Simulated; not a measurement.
# ReGe6K2, a composed functional: a self-consistent calculation at fixed positions

Program: an electronic-structure code (development build), plane waves with its own PAW datasets. The cell is a known structure type with other elements put in, then strained and with its atoms displaced. It was generated, and needn't be a real material.

## Input

Lengths are in Å, energies in eV and positions fractional. Keys for the starting density, mixing and convergence are left out.

```yaml
crystal:
  lattice:
    - [0.048833, 4.708053, 4.465585]
    - [4.703672, -0.011588, 4.526006]
    - [4.784398, 4.849201, -0.092315]
  atoms:
    - { symbol: Re, position: [0.012238, 0.985411, 0.996216] }
    - { symbol: Ge, position: [0.7637, 0.228562, 0.240227] }
    - { symbol: Ge, position: [0.235143, 0.763109, 0.237293] }
    - { symbol: Ge, position: [0.231569, 0.766021, 0.762116] }
    - { symbol: Ge, position: [0.757791, 0.23119, 0.777907] }
    - { symbol: Ge, position: [0.235444, 0.24927, 0.762498] }
    - { symbol: Ge, position: [0.759481, 0.751744, 0.248896] }
    - { symbol: K, position: [0.237968, 0.2566, 0.262798] }
    - { symbol: K, position: [0.751509, 0.750831, 0.745853] }
kpoints:
  mp_grid: { grid: [4, 4, 3], shift: [0.5, 0.5, 0.5] }
magnetization:
  spin_polarized: false
scf:
  occupations: { method: fermi_dirac, width: 0.0127 }
  lower_state_search: "off"
hamiltonian:
  pseudopotentials: { kind: paw }
  xc: { exchange: r2scan, correlation: pbe }
basis:
  ecutwfc: 500
```

## Result

- Free energy: -39769.2808 eV per cell, -4418.8090 eV per atom (its zero depends on the PAW datasets)
- Energy extrapolated to zero smearing: -39769.2781 eV per cell
- Valence electrons: 117
- k-points at the start of the run: 24
- Spin: not polarised

Electrons near each atom are the smooth valence density's integral over a sphere (radii in Å: Re 1.40, Ge 1.40, K 1.40). The spheres may overlap, only waves up to 11 Å⁻¹ are summed, and the values aren't ionic charges.

| Atom | Electrons |
|---|---|
| Re 1 | 14.89 |
| Ge 2 | 12.94 |
| Ge 3 | 13.03 |
| Ge 4 | 13.18 |
| Ge 5 | 12.98 |
| Ge 6 | 13.01 |
| Ge 7 | 13.03 |
| K 8 | 7.90 |
| K 9 | 7.90 |

Long-wave Fourier components of the smooth valence density, as its integral over the cell times exp(-iG·r), in electrons:

| h k l | d, Å | Re | Im |
|---|---|---|---|
| 0 0 1 | 5.522 | 17.4 | 0.13 |
| 0 1 0 | 5.400 | 17.4 | 1.24 |
| 1 1 1 | 5.377 | 18.1 | 0.48 |
| 1 0 0 | 5.307 | 18.7 | -0.84 |
| 1 0 1 | 4.781 | 22.2 | -0.42 |
| 0 1 1 | 4.718 | 22.0 | 0.22 |
| 1 1 0 | 4.540 | 21.5 | 1.42 |
| 1 1 2 | 3.405 | 0.68 | -0.35 |
| 0 1 -1 | 3.347 | 0.52 | -0.80 |
| 1 -1 0 | 3.314 | 0.29 | -0.60 |
| 1 0 -1 | 3.282 | 0.12 | -0.34 |
| 1 2 1 | 3.261 | 0.17 | 0.67 |
| 2 1 1 | 3.240 | 0.09 | 0.47 |
| 1 0 2 | 2.916 | 3.50 | 0.17 |

This state isn't known to be the ground state.
